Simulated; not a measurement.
# Ca7F2Hf3, BLYP: a self-consistent calculation at fixed positions

Program: an electronic-structure code (development build), plane waves with its own PAW datasets. The cell is a known structure type with other elements put in, at an estimated volume, with no exact symmetry. It was generated, and needn't be a real material.

## Input

Lengths are in Å, energies in eV and positions fractional. Keys for the starting density, mixing and convergence are left out.

```yaml
crystal:
  lattice:
    - [4.85202167, -0.01155867, -0.01809708]
    - [2.45521574, -12.20215226, -0.01855093]
    - [0.01802327, -0.0037455, -4.82512492]
  atoms:
    - { symbol: Ca, position: [0.01801, 0.995252, 0.015861] }
    - { symbol: F, position: [0.111512, 0.804271, 0.005939] }
    - { symbol: F, position: [0.90256, 0.19846, 0.990617] }
    - { symbol: Ca, position: [0.409099, 0.202484, 0.02749] }
    - { symbol: Ca, position: [0.597819, 0.806534, 0.993067] }
    - { symbol: Ca, position: [0.206428, 0.597065, 0.002321] }
    - { symbol: Ca, position: [0.81225, 0.39688, 0.986233] }
    - { symbol: Hf, position: [0.310435, 0.417378, 0.526947] }
    - { symbol: Hf, position: [0.707664, 0.591162, 0.500444] }
    - { symbol: Hf, position: [0.492129, 0.998379, 0.492462] }
    - { symbol: Ca, position: [0.10664, 0.801887, 0.509601] }
    - { symbol: Ca, position: [0.882121, 0.20441, 0.500759] }
kpoints:
  mp_grid: { grid: [4, 2, 4], shift: [0.5, 0.0, 0.0] }
magnetization:
  spin_polarized: false
scf:
  occupations: { method: cold, width: 0.0239 }
  lower_state_search: "off"
hamiltonian:
  pseudopotentials: { kind: paw }
  xc: blyp
basis:
  ecutwfc: 420
```

## Result

- Free energy: -61615.5676 eV per cell, -5134.6306 eV per atom (its zero depends on the PAW datasets)
- Energy extrapolated to zero smearing: -61615.5678 eV per cell
- Valence electrons: 162
- k-points at the start of the run: 16
- Spin: not polarised

Electrons near each atom are the smooth valence density's integral over a sphere (radii in Å: Ca 1.40, F 0.96, Hf 1.40). The spheres may overlap, only waves up to 11 Å⁻¹ are summed, and the values aren't ionic charges.

| Atom | Electrons |
|---|---|
| Ca 1 | 8.63 |
| F 2 | 6.75 |
| F 3 | 6.75 |
| Ca 4 | 8.58 |
| Ca 5 | 8.61 |
| Ca 6 | 8.60 |
| Ca 7 | 8.61 |
| Hf 8 | 23.90 |
| Hf 9 | 23.88 |
| Hf 10 | 23.89 |
| Ca 11 | 8.60 |
| Ca 12 | 8.58 |

Long-wave Fourier components of the smooth valence density, as its integral over the cell times exp(-iG·r), in electrons:

| h k l | d, Å | Re | Im |
|---|---|---|---|
| 0 1 0 | 12.196 | -7.46 | 1.08 |
| 0 2 0 | 6.098 | 21.1 | 1.53 |
| 0 0 1 | 4.825 | -30.0 | 2.17 |
| 1 1 0 | 4.763 | -8.10 | -1.05 |
| 1 0 0 | 4.754 | -14.3 | -1.21 |
| 0 1 1 | 4.489 | 15.4 | -6.75 |
| 0 1 -1 | 4.484 | 13.6 | 4.15 |
| 1 2 0 | 4.175 | 1.74 | -4.94 |
| 1 -1 0 | 4.158 | 0.74 | -2.02 |
| 0 3 0 | 4.065 | 1.68 | 3.17 |
| 0 2 1 | 3.787 | -40.0 | 2.24 |
| 0 2 -1 | 3.781 | -31.7 | 1.22 |
| 1 3 0 | 3.448 | -47.4 | 3.08 |
| 1 -2 0 | 3.432 | -48.6 | -2.85 |

This state isn't known to be the ground state.
